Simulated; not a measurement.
# Si2DyRh2, PBE: a self-consistent calculation at fixed positions

Program: an electronic-structure code (development build), plane waves with its own PAW datasets. The cell is a crystal's, with a point defect. It was generated, and needn't be a real material.

## Input

Lengths are in Å, energies in eV and positions fractional. Keys for the starting density, mixing and convergence are left out.

```yaml
crystal:
  lattice:
    - [5.330816, 0.054449, 0.062558]
    - [-2.618253, 4.701967, -0.080913]
    - [0.040379, -0.036993, 3.500559]
  atoms:
    - { symbol: Si, position: [0.328485, 0.666591, 0.03048] }
    - { symbol: Si, position: [0.60304, 0.353821, 0.024355] }
    - { symbol: Dy, position: [0.987333, 0.025111, 0.042658] }
    - { symbol: Rh, position: [0.49991, 0.997732, 0.501974] }
    - { symbol: Rh, position: [0.558789, 0.524434, 0.53234] }
kpoints:
  mp_grid: { grid: [4, 4, 5], shift: [0.5, 0.0, 0.0] }
magnetization:
  spin_polarized: false
scf:
  occupations: { method: fermi_dirac }
  lower_state_search: "off"
hamiltonian:
  pseudopotentials: { kind: paw }
  xc: pbe
basis:
  ecutwfc: 420
```

## Result

- Free energy: -24680.8630 eV per cell, -4936.1726 eV per atom (its zero depends on the PAW datasets)
- Energy extrapolated to zero smearing: -24680.4502 eV per cell
- Valence electrons: 62
- k-points at the start of the run: 40
- Spin: not polarised

Electrons near each atom are the smooth valence density's integral over a sphere (radii in Å: Si 1.40, Dy 1.40, Rh 1.40). The spheres may overlap, only waves up to 11 Å⁻¹ are summed, and the values aren't ionic charges.

| Atom | Electrons |
|---|---|
| Si 1 | 3.72 |
| Si 2 | 4.75 |
| Dy 3 | 17.92 |
| Rh 4 | 16.63 |
| Rh 5 | 17.06 |

Long-wave Fourier components of the smooth valence density, as its integral over the cell times exp(-iG·r), in electrons:

| h k l | d, Å | Re | Im |
|---|---|---|---|
| 0 1 0 | 4.728 | 13.4 | -0.01 |
| 1 0 0 | 4.684 | -13.9 | 5.65 |
| 1 -1 0 | 4.602 | 13.9 | 0.59 |
| 0 0 1 | 3.499 | -7.29 | -1.69 |
| 0 1 -1 | 2.842 | 11.2 | 1.49 |
| 1 -1 1 | 2.828 | 12.7 | 3.51 |
| 1 0 1 | 2.817 | 29.4 | -7.92 |
| 1 0 -1 | 2.790 | 30.2 | 2.11 |
| 0 1 1 | 2.784 | 9.51 | -8.35 |
| 1 -1 -1 | 2.745 | 10.1 | 5.67 |
| 1 1 0 | 2.738 | 11.9 | -5.70 |
| 1 -2 0 | 2.689 | -7.31 | 5.99 |
| 2 -1 0 | 2.664 | 13.6 | 9.45 |
| 0 2 0 | 2.364 | 26.1 | -5.33 |

This state isn't known to be the ground state.
